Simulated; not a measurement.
# C4Ga2N4, PBEsol: a self-consistent calculation at fixed positions

Program: an electronic-structure code (development build), plane waves with its own PAW datasets. The cell is a known structure type with other elements put in, then strained and with its atoms displaced. It was generated, and needn't be a real material.

## Input

Lengths are in Å, energies in eV and positions fractional. Keys for the starting density, mixing and convergence are left out.

```yaml
crystal:
  lattice:
    - [6.240991, -0.029993, -0.008957]
    - [-0.029993, 6.282876, -0.018531]
    - [-0.008957, -0.018531, 6.243034]
  atoms:
    - { symbol: C, position: [0.186749, 0.19223, 0.19362] }
    - { symbol: C, position: [0.183009, 0.811612, 0.801136] }
    - { symbol: C, position: [0.818304, 0.810801, 0.17977] }
    - { symbol: C, position: [0.818836, 0.194969, 0.815223] }
    - { symbol: Ga, position: [0.009705, 0.999867, 0.009847] }
    - { symbol: Ga, position: [0.496837, 0.506622, 0.502976] }
    - { symbol: "N", position: [0.300901, 0.294731, 0.299867] }
    - { symbol: "N", position: [0.301901, 0.699159, 0.70933] }
    - { symbol: "N", position: [0.687476, 0.694039, 0.298783] }
    - { symbol: "N", position: [0.701808, 0.298435, 0.704053] }
kpoints:
  mp_grid: { grid: [3, 3, 3], shift: [0.0, 0.0, 0.0] }
magnetization:
  spin_polarized: false
scf:
  occupations: { method: fermi_dirac }
  lower_state_search: "off"
hamiltonian:
  pseudopotentials: { kind: paw }
  xc: pbesol
total_charge: 2
basis:
  ecutwfc: 420
```

## Result

- Free energy: -9981.3093 eV per cell, -998.1309 eV per atom (its zero depends on the PAW datasets)
- Energy extrapolated to zero smearing: -9981.3093 eV per cell
- Valence electrons: 60
- k-points at the start of the run: 14
- Spin: not polarised

Electrons near each atom are the smooth valence density's integral over a sphere (radii in Å: C 1.06, Ga 1.40, N 1.02). The spheres may overlap, only waves up to 11 Å⁻¹ are summed, and the values aren't ionic charges.

| Atom | Electrons |
|---|---|
| C 1 | 4.51 |
| C 2 | 4.40 |
| C 3 | 3.90 |
| C 4 | 4.29 |
| Ga 5 | 12.30 |
| Ga 6 | 11.49 |
| N 7 | 5.22 |
| N 8 | 5.19 |
| N 9 | 4.86 |
| N 10 | 5.11 |

Long-wave Fourier components of the smooth valence density, as its integral over the cell times exp(-iG·r), in electrons:

| h k l | d, Å | Re | Im |
|---|---|---|---|
| 0 1 0 | 6.283 | -0.49 | 0.22 |
| 0 0 1 | 6.243 | 0.03 | -0.27 |
| 1 0 0 | 6.241 | -0.26 | -1.05 |
| 1 -1 0 | 4.449 | 24.1 | 0.03 |
| 0 1 -1 | 4.442 | 24.1 | 0.54 |
| 1 0 -1 | 4.420 | 24.3 | 0.33 |
| 0 1 1 | 4.415 | 23.5 | -1.10 |
| 1 0 1 | 4.407 | 23.9 | -0.55 |
| 1 1 0 | 4.407 | 24.3 | -1.43 |
| 1 -1 1 | 3.627 | 0.19 | -22.7 |
| 1 -1 -1 | 3.619 | 0.38 | 20.6 |
| 1 1 -1 | 3.611 | 0.74 | -20.8 |
| 1 1 1 | 3.590 | 0.15 | 20.4 |
| 0 2 0 | 3.141 | 0.59 | -1.03 |

This state isn't known to be the ground state.
